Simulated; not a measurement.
# Ca2Ti2O6, PBE: a self-consistent calculation at fixed positions

Program: an electronic-structure code (development build), plane waves with its own PAW datasets. The cell matches entry 1567490 of the Crystallography Open Database, at 1.036 times its volume per atom.

## Input

Lengths are in Å, energies in eV and positions fractional. Keys for the starting density, mixing and convergence are left out.

```yaml
crystal:
  lattice:
    - [3.94329154, 0.0, 0.0]
    - [0.0, 7.88658307, 0.0]
    - [0.0, 0.0, 3.94329154]
  atoms:
    - { symbol: Ca, position: [0.0, 0.0, 0.0] }
    - { symbol: Ca, position: [0.0, 0.5, 0.0] }
    - { symbol: Ti, position: [0.5, 0.25, 0.5] }
    - { symbol: Ti, position: [0.5, 0.75, 0.5] }
    - { symbol: O, position: [0.0, 0.25, 0.5] }
    - { symbol: O, position: [0.0, 0.75, 0.5] }
    - { symbol: O, position: [0.5, 0.0, 0.5] }
    - { symbol: O, position: [0.5, 0.5, 0.5] }
    - { symbol: O, position: [0.5, 0.25, 0.0] }
    - { symbol: O, position: [0.5, 0.75, 0.0] }
kpoints:
  mp_grid: { grid: [5, 3, 5], shift: [0.5, 0.0, 0.5] }
magnetization:
  spin_polarized: false
scf:
  occupations: { method: fermi_dirac }
hamiltonian:
  pseudopotentials: { kind: paw }
  xc: pbe
basis:
  ecutwfc: 420
```

## Result

- Free energy: -12053.5170 eV per cell, -1205.3517 eV per atom (its zero depends on the PAW datasets)
- Energy extrapolated to zero smearing: -12053.5170 eV per cell
- Valence electrons: 80
- k-points at the start of the run: 12
- Spin: not polarised

Electrons near each atom are the smooth valence density's integral over a sphere (radii in Å: Ca 1.40, Ti 1.40, O 0.95). The spheres may overlap, only waves up to 11 Å⁻¹ are summed, and the values aren't ionic charges.

| Atom | Electrons |
|---|---|
| Ca 1 | 8.30 |
| Ca 2 | 8.30 |
| Ti 3 | 11.88 |
| Ti 4 | 11.88 |
| O 5 | 5.70 |
| O 6 | 5.70 |
| O 7 | 5.70 |
| O 8 | 5.70 |
| O 9 | 5.70 |
| O 10 | 5.70 |

Long-wave Fourier components of the smooth valence density, as its integral over the cell times exp(-iG·r), in electrons:

| h k l | d, Å | Re | Im |
|---|---|---|---|
| 0 0 1 | 3.943 | -13.9 | 0.00 |
| 1 0 0 | 3.943 | -13.9 | 0.00 |
| 0 2 0 | 3.943 | -13.9 | 0.00 |
| 1 0 1 | 2.788 | 15.3 | 0.00 |
| 1 0 -1 | 2.788 | 15.3 | 0.00 |
| 0 2 1 | 2.788 | 15.3 | 0.00 |
| 0 2 -1 | 2.788 | 15.3 | 0.00 |
| 1 2 0 | 2.788 | 15.3 | 0.00 |
| 1 -2 0 | 2.788 | 15.3 | 0.00 |
| 1 2 1 | 2.277 | 18.8 | 0.00 |
| 1 2 -1 | 2.277 | 18.8 | 0.00 |
| 1 -2 1 | 2.277 | 18.8 | 0.00 |
| 1 -2 -1 | 2.277 | 18.8 | 0.00 |
| 0 0 2 | 1.972 | 34.1 | 0.00 |

This state isn't known to be the ground state.
